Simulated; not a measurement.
# CsP3Zn4, PBEsol: a self-consistent calculation at fixed positions

Program: an electronic-structure code (development build), plane waves with its own PAW datasets. The cell is disordered. It was generated, and needn't be a real material.

## Input

Lengths are in Å, energies in eV and positions fractional. Keys for the starting density, mixing and convergence are left out.

```yaml
crystal:
  lattice:
    - [5.528506, 0.022278, -1.180706]
    - [0.323325, 5.486116, 0.053463]
    - [-0.137039, -0.995701, 6.301688]
  atoms:
    - { symbol: Cs, position: [0.655425, 0.86727, 0.304738] }
    - { symbol: P, position: [0.474272, 0.45487, 0.647423] }
    - { symbol: P, position: [0.871307, 0.406201, 0.541448] }
    - { symbol: P, position: [0.188445, 0.114833, 0.490662] }
    - { symbol: Zn, position: [0.895472, 0.753636, 0.851444] }
    - { symbol: Zn, position: [0.295101, 0.383485, 0.237068] }
    - { symbol: Zn, position: [0.98719, 0.222843, 0.884202] }
    - { symbol: Zn, position: [0.508097, 0.05894, 0.817539] }
kpoints:
  mp_grid: { grid: [3, 4, 3], shift: [0.0, 0.0, 0.5] }
magnetization:
  spin_polarized: false
scf:
  occupations: { method: fermi_dirac, width: 0.0615 }
  lower_state_search: "off"
hamiltonian:
  pseudopotentials: { kind: paw }
  xc: pbesol
basis:
  ecutwfc: 420
```

## Result

- Free energy: -20926.8508 eV per cell, -2615.8563 eV per atom (its zero depends on the PAW datasets)
- Energy extrapolated to zero smearing: -20926.8210 eV per cell
- Valence electrons: 72
- k-points at the start of the run: 19
- Spin: not polarised

Electrons near each atom are the smooth valence density's integral over a sphere (radii in Å: Cs 1.40, P 1.39, Zn 1.40). The spheres may overlap, only waves up to 11 Å⁻¹ are summed, and the values aren't ionic charges.

| Atom | Electrons |
|---|---|
| Cs 1 | 6.71 |
| P 2 | 4.29 |
| P 3 | 4.46 |
| P 4 | 4.43 |
| Zn 5 | 11.06 |
| Zn 6 | 11.11 |
| Zn 7 | 11.14 |
| Zn 8 | 11.13 |

Long-wave Fourier components of the smooth valence density, as its integral over the cell times exp(-iG·r), in electrons:

| h k l | d, Å | Re | Im |
|---|---|---|---|
| 0 0 1 | 6.154 | 7.59 | 12.6 |
| 1 0 0 | 5.503 | 2.23 | 1.49 |
| 0 1 0 | 5.434 | 4.38 | -11.6 |
| 1 0 -1 | 4.646 | 19.2 | -4.35 |
| 0 1 -1 | 4.384 | 5.63 | -11.3 |
| 1 1 0 | 3.919 | -19.5 | 7.47 |
| 0 1 1 | 3.821 | 4.37 | 9.90 |
| 1 -1 0 | 3.816 | 9.22 | 6.27 |
| 1 1 -1 | 3.775 | -9.16 | 4.85 |
| 1 0 1 | 3.713 | -4.44 | 9.85 |
| 1 -1 -1 | 3.329 | -10.7 | 12.2 |
| 1 -1 1 | 3.163 | 9.71 | -7.60 |
| 0 0 2 | 3.077 | -15.0 | 21.2 |
| 1 0 -2 | 2.982 | 18.5 | -4.82 |

This state isn't known to be the ground state.
